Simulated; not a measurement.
# ScH2, ωPBEh: a self-consistent calculation at fixed positions

Program: an electronic-structure code (development build), plane waves with its own PAW datasets. The cell matches entry 9009038 of the Crystallography Open Database, at 1.011 times its volume per atom.

## Input

Lengths are in Å, energies in eV and positions fractional. Keys for the starting density, mixing and convergence are left out.

```yaml
crystal:
  lattice:
    - [0.0, 2.400594, 2.400594]
    - [2.400594, 0.0, 2.400594]
    - [2.400594, 2.400594, 0.0]
  atoms:
    - { symbol: Sc, position: [0.0, 0.0, 0.0] }
    - { symbol: H, position: [0.25, 0.25, 0.25] }
    - { symbol: H, position: [0.75, 0.75, 0.75] }
kpoints:
  mp_grid: { grid: [4, 4, 4], shift: [0, 0, 0] }
magnetization:
  spin_polarized: false
scf:
  occupations: { method: fermi_dirac }
hamiltonian:
  pseudopotentials: { kind: paw }
  xc: wpbeh
basis:
  ecutwfc: 420
```

## Result

The hybrid ran on the mesh above. Its free energy and density were then corrected to a 6×6×6 mesh, by adding the change that a PBE run showed between the two meshes.

- Free energy: -2170.8290 eV per cell, -723.6097 eV per atom (its zero depends on the PAW datasets)
- Valence electrons: 13
- k-points at the start of the run: 8
- Spin: not polarised

Electrons near each atom are the smooth valence density's integral over a sphere (radii in Å: Sc 1.40, H 0.66). The spheres may overlap, only waves up to 11 Å⁻¹ are summed, and the values aren't ionic charges.

| Atom | Electrons |
|---|---|
| Sc 1 | 9.57 |
| H 2 | 0.72 |
| H 3 | 0.72 |

Long-wave Fourier components of the smooth valence density, as its integral over the cell times exp(-iG·r), in electrons:

| h k l | d, Å | Re | Im |
|---|---|---|---|
| 0 0 1 | 2.772 | 5.81 | 0.00 |
| 0 1 0 | 2.772 | 5.81 | 0.00 |
| 1 0 0 | 2.772 | 5.81 | 0.00 |
| 1 1 1 | 2.772 | 5.81 | 0.00 |
| 0 1 1 | 2.401 | 3.85 | 0.00 |
| 1 0 1 | 2.401 | 3.85 | 0.00 |
| 1 1 0 | 2.401 | 3.85 | 0.00 |
| 0 1 -1 | 1.698 | 3.87 | 0.00 |
| 1 0 -1 | 1.698 | 3.87 | 0.00 |
| 1 1 2 | 1.698 | 3.87 | 0.00 |
| 1 2 1 | 1.698 | 3.87 | 0.00 |
| 1 -1 0 | 1.698 | 3.87 | 0.00 |
| 2 1 1 | 1.698 | 3.87 | 0.00 |
| 0 1 2 | 1.448 | 2.18 | 0.00 |

This state isn't known to be the ground state.
